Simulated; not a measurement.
# C4S8Se, r2SCAN: a self-consistent calculation at fixed positions

Program: an electronic-structure code (development build), plane waves with its own PAW datasets. The cell is a crystal's, with a point defect. It was generated, and needn't be a real material.

## Input

Lengths are in Å, energies in eV and positions fractional. Keys for the starting density, mixing and convergence are left out.

```yaml
crystal:
  lattice:
    - [5.882147, 5.406457, -0.182693]
    - [2.879901, -2.635013, -0.078351]
    - [0.234796, 0.020051, -8.313551]
  atoms:
    - { symbol: C, position: [0.975408, 0.025977, 0.971986] }
    - { symbol: C, position: [0.508332, 0.980286, 0.024614] }
    - { symbol: C, position: [0.263487, 0.489016, 0.501403] }
    - { symbol: C, position: [0.779286, 0.499804, 0.504012] }
    - { symbol: S, position: [0.127254, 0.793382, 0.875613] }
    - { symbol: S, position: [0.585029, 0.774024, 0.852886] }
    - { symbol: S, position: [0.117759, 0.751963, 0.392795] }
    - { symbol: S, position: [0.63986, 0.691515, 0.414106] }
    - { symbol: S, position: [0.366147, 0.176823, 0.112519] }
    - { symbol: S, position: [0.924816, 0.227063, 0.113123] }
    - { symbol: S, position: [0.351887, 0.264716, 0.612746] }
    - { symbol: S, position: [0.846543, 0.256935, 0.613434] }
    - { symbol: Se, position: [0.692899, 0.856226, 0.118579] }
kpoints:
  mp_grid: { grid: [3, 5, 2], shift: [0.5, 0.0, 0.5] }
magnetization:
  spin_polarized: false
scf:
  occupations: { method: fermi_dirac }
  lower_state_search: "off"
hamiltonian:
  pseudopotentials: { kind: paw }
  xc: r2scan
basis:
  ecutwfc: 500
```

## Result

- Free energy: -13718.6811 eV per cell, -1055.2832 eV per atom (its zero depends on the PAW datasets)
- Energy extrapolated to zero smearing: -13718.6264 eV per cell
- Valence electrons: 80
- k-points at the start of the run: 15
- Spin: not polarised

Electrons near each atom are the smooth valence density's integral over a sphere (radii in Å: C 1.06, S 1.32, Se 1.40). The spheres may overlap, only waves up to 11 Å⁻¹ are summed, and the values aren't ionic charges.

| Atom | Electrons |
|---|---|
| C 1 | 4.42 |
| C 2 | 4.70 |
| C 3 | 4.31 |
| C 4 | 4.85 |
| S 5 | 5.52 |
| S 6 | 5.51 |
| S 7 | 5.39 |
| S 8 | 5.93 |
| S 9 | 5.93 |
| S 10 | 6.04 |
| S 11 | 5.99 |
| S 12 | 6.11 |
| Se 13 | 15.54 |

Long-wave Fourier components of the smooth valence density, as its integral over the cell times exp(-iG·r), in electrons:

| h k l | d, Å | Re | Im |
|---|---|---|---|
| 0 0 1 | 8.303 | 9.32 | -8.01 |
| 1 0 0 | 7.954 | -4.21 | 12.5 |
| 1 0 1 | 5.869 | 4.67 | 9.94 |
| 1 0 -1 | 5.627 | -11.5 | 5.40 |
| 0 0 2 | 4.152 | 16.6 | -13.2 |
| 2 0 0 | 3.977 | -8.64 | -7.01 |
| 0 1 0 | 3.887 | 9.44 | 9.41 |
| 1 0 2 | 3.746 | 11.5 | 6.96 |
| 2 0 1 | 3.647 | 3.05 | -0.46 |
| 1 0 -2 | 3.619 | -10.6 | -3.89 |
| 1 1 0 | 3.616 | -11.6 | 0.40 |
| 0 1 1 | 3.569 | 25.1 | 1.21 |
| 2 0 -1 | 3.530 | 12.1 | -10.6 |
| 0 1 -1 | 3.473 | 13.9 | 11.1 |

This state isn't known to be the ground state.
